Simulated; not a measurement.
# Tl6Ba9Cl6O15, PBE: a self-consistent calculation at fixed positions

Program: an electronic-structure code (development build), plane waves with its own PAW datasets. The cell is a slab in vacuum. It was generated, and needn't be a real material.

## Input

Lengths are in Å, energies in eV and positions fractional. Keys for the starting density, mixing and convergence are left out.

```yaml
crystal:
  lattice:
    - [4.219162, 0.0, 0.0]
    - [2.111761, -12.55983, 0.0]
    - [0.0, 0.0, 24.100419]
  atoms:
    - { symbol: Tl, position: [0.538946, 0.861247, 0.092705] }
    - { symbol: Tl, position: [0.545127, 0.921979, 0.26816] }
    - { symbol: Tl, position: [0.503378, 0.975504, 0.446144] }
    - { symbol: Tl, position: [0.418408, 0.188059, 0.067249] }
    - { symbol: Tl, position: [0.408397, 0.230644, 0.236554] }
    - { symbol: Tl, position: [0.393254, 0.288887, 0.412527] }
    - { symbol: Ba, position: [0.976949, 0.049247, 0.16541] }
    - { symbol: Ba, position: [0.927771, 0.119263, 0.33622] }
    - { symbol: Ba, position: [0.903423, 0.180606, 0.512569] }
    - { symbol: Ba, position: [0.14572, 0.67745, 0.014596] }
    - { symbol: Ba, position: [0.204335, 0.730401, 0.192335] }
    - { symbol: Ba, position: [0.100925, 0.784868, 0.371137] }
    - { symbol: Ba, position: [0.820381, 0.374007, 0.138955] }
    - { symbol: Ba, position: [0.763533, 0.410678, 0.303519] }
    - { symbol: Ba, position: [0.716115, 0.485157, 0.47811] }
    - { symbol: Cl, position: [0.667374, 0.636621, 0.105798] }
    - { symbol: Cl, position: [0.663918, 0.68553, 0.293455] }
    - { symbol: Cl, position: [0.639292, 0.721701, 0.458346] }
    - { symbol: Cl, position: [0.296803, 0.4225, 0.043257] }
    - { symbol: Cl, position: [0.259565, 0.500001, 0.218185] }
    - { symbol: Cl, position: [0.222921, 0.552667, 0.388499] }
    - { symbol: O, position: [0.495319, 0.024753, 0.083221] }
    - { symbol: O, position: [0.464896, 0.080695, 0.251907] }
    - { symbol: O, position: [0.471598, 0.117294, 0.429627] }
    - { symbol: O, position: [0.596592, 0.809348, 0.008379] }
    - { symbol: O, position: [0.521025, 0.869326, 0.179188] }
    - { symbol: O, position: [0.535407, 0.930456, 0.347418] }
    - { symbol: O, position: [0.071211, 0.847748, 0.095427] }
    - { symbol: O, position: [0.09807, 0.90457, 0.268941] }
    - { symbol: O, position: [0.009104, 0.952579, 0.440731] }
    - { symbol: O, position: [0.369713, 0.239293, 0.151634] }
    - { symbol: O, position: [0.380748, 0.287656, 0.319312] }
    - { symbol: O, position: [0.353704, 0.340594, 0.496737] }
    - { symbol: O, position: [0.889089, 0.203971, 0.060077] }
    - { symbol: O, position: [0.846789, 0.267994, 0.23379] }
    - { symbol: O, position: [0.868546, 0.294078, 0.407243] }
kpoints:
  mp_grid: { grid: [4, 2, 1], shift: [0.0, 0.5, 0.0] }
magnetization:
  spin_polarized: false
scf:
  occupations: { method: fermi_dirac }
  lower_state_search: "off"
hamiltonian:
  pseudopotentials: { kind: paw }
  xc: pbe
basis:
  ecutwfc: 420
```

## Result

- Free energy: -137214.2762 eV per cell, -3811.5077 eV per atom (its zero depends on the PAW datasets)
- Energy extrapolated to zero smearing: -137214.1693 eV per cell
- Valence electrons: 300
- k-points at the start of the run: 4
- Spin: not polarised

Electrons near each atom are the smooth valence density's integral over a sphere (radii in Å: Tl 1.40, Ba 1.40, Cl 1.28, O 0.95). The spheres may overlap, only waves up to 11 Å⁻¹ are summed, and the values aren't ionic charges.

| Atom | Electrons |
|---|---|
| Tl 1 | 11.68 |
| Tl 2 | 11.96 |
| Tl 3 | 11.78 |
| Tl 4 | 11.47 |
| Tl 5 | 11.98 |
| Tl 6 | 11.63 |
| Ba 7 | 7.34 |
| Ba 8 | 7.35 |
| Ba 9 | 7.32 |
| Ba 10 | 7.36 |
| Ba 11 | 7.45 |
| Ba 12 | 7.41 |
| Ba 13 | 7.39 |
| Ba 14 | 7.46 |
| Ba 15 | 7.36 |
| Cl 16 | 6.28 |
| Cl 17 | 6.26 |
| Cl 18 | 6.24 |
| Cl 19 | 6.20 |
| Cl 20 | 6.27 |
| Cl 21 | 6.25 |
| O 22 | 5.63 |
| O 23 | 5.79 |
| O 24 | 5.77 |
| O 25 | 5.51 |
| O 26 | 5.65 |
| O 27 | 5.68 |
| O 28 | 5.63 |
| O 29 | 5.68 |
| O 30 | 5.58 |
| O 31 | 5.69 |
| O 32 | 5.67 |
| O 33 | 5.57 |
| O 34 | 5.58 |
| O 35 | 5.72 |
| O 36 | 5.67 |

Long-wave Fourier components of the smooth valence density, as its integral over the cell times exp(-iG·r), in electrons:

| h k l | d, Å | Re | Im |
|---|---|---|---|
| 0 0 1 | 24.100 | -11.5 | -182 |
| 0 1 0 | 12.560 | 36.4 | -24.3 |
| 0 0 2 | 12.050 | 11.4 | -1.63 |
| 0 1 1 | 11.138 | -12.9 | -5.45 |
| 0 1 -1 | 11.138 | 16.2 | 49.9 |
| 0 1 2 | 8.695 | -3.38 | -2.93 |
| 0 1 -2 | 8.695 | -11.3 | 4.29 |
| 0 0 3 | 8.034 | -11.3 | -56.9 |
| 0 1 3 | 6.768 | -3.12 | 5.15 |
| 0 1 -3 | 6.768 | -1.66 | 22.3 |
| 0 2 0 | 6.280 | -31.8 | 25.0 |
| 0 2 1 | 6.077 | 3.70 | 12.1 |
| 0 2 -1 | 6.077 | -36.0 | -21.0 |
| 0 0 4 | 6.025 | 14.7 | -1.83 |

This state isn't known to be the ground state.
